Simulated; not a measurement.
# TiTe, r2SCAN0: a self-consistent calculation at fixed positions

Program: an electronic-structure code (development build), plane waves with its own PAW datasets. The cell is a known structure type with other elements put in, at an estimated volume. It was generated, and needn't be a real material.

## Input

Lengths are in Å, energies in eV and positions fractional. Keys for the starting density, mixing and convergence are left out.

```yaml
crystal:
  lattice:
    - [0.0, 2.626594, 2.626594]
    - [2.626594, 0.0, 2.626594]
    - [2.626594, 2.626594, 0.0]
  atoms:
    - { symbol: Ti, position: [0.0, 0.0, 0.0] }
    - { symbol: Te, position: [0.5, 0.5, 0.5] }
kpoints:
  mp_grid: { grid: [4, 4, 4], shift: [0, 0, 0] }
magnetization:
  spin_polarized: false
scf:
  occupations: { method: fermi_dirac }
hamiltonian:
  pseudopotentials: { kind: paw }
  xc: r2scan0
basis:
  ecutwfc: 500
```

## Result

The hybrid ran on the mesh above. Its free energy and density were then corrected to a 6×6×6 mesh, by adding the change that an r2SCAN run showed between the two meshes.

- Free energy: -9497.7185 eV per cell, -4748.8593 eV per atom (its zero depends on the PAW datasets)
- Valence electrons: 28
- k-points at the start of the run: 8
- Spin: not polarised

Electrons near each atom are the smooth valence density's integral over a sphere (radii in Å: Ti 1.40, Te 1.40). The spheres may overlap, only waves up to 11 Å⁻¹ are summed, and the values aren't ionic charges.

| Atom | Electrons |
|---|---|
| Ti 1 | 11.20 |
| Te 2 | 14.60 |

Long-wave Fourier components of the smooth valence density, as its integral over the cell times exp(-iG·r), in electrons:

| h k l | d, Å | Re | Im |
|---|---|---|---|
| 0 0 1 | 3.033 | -2.15 | 0.00 |
| 0 1 0 | 3.033 | -2.15 | 0.00 |
| 1 0 0 | 3.033 | -2.15 | 0.00 |
| 1 1 1 | 3.033 | -2.15 | 0.00 |
| 0 1 1 | 2.627 | 14.7 | 0.00 |
| 1 0 1 | 2.627 | 14.7 | 0.00 |
| 1 1 0 | 2.627 | 14.7 | 0.00 |
| 0 1 -1 | 1.857 | 9.73 | 0.00 |
| 1 0 -1 | 1.857 | 9.73 | 0.00 |
| 1 1 2 | 1.857 | 9.73 | 0.00 |
| 1 2 1 | 1.857 | 9.73 | 0.00 |
| 1 -1 0 | 1.857 | 9.73 | 0.00 |
| 2 1 1 | 1.857 | 9.73 | 0.00 |
| 0 1 2 | 1.584 | -0.80 | 0.00 |

This state isn't known to be the ground state.
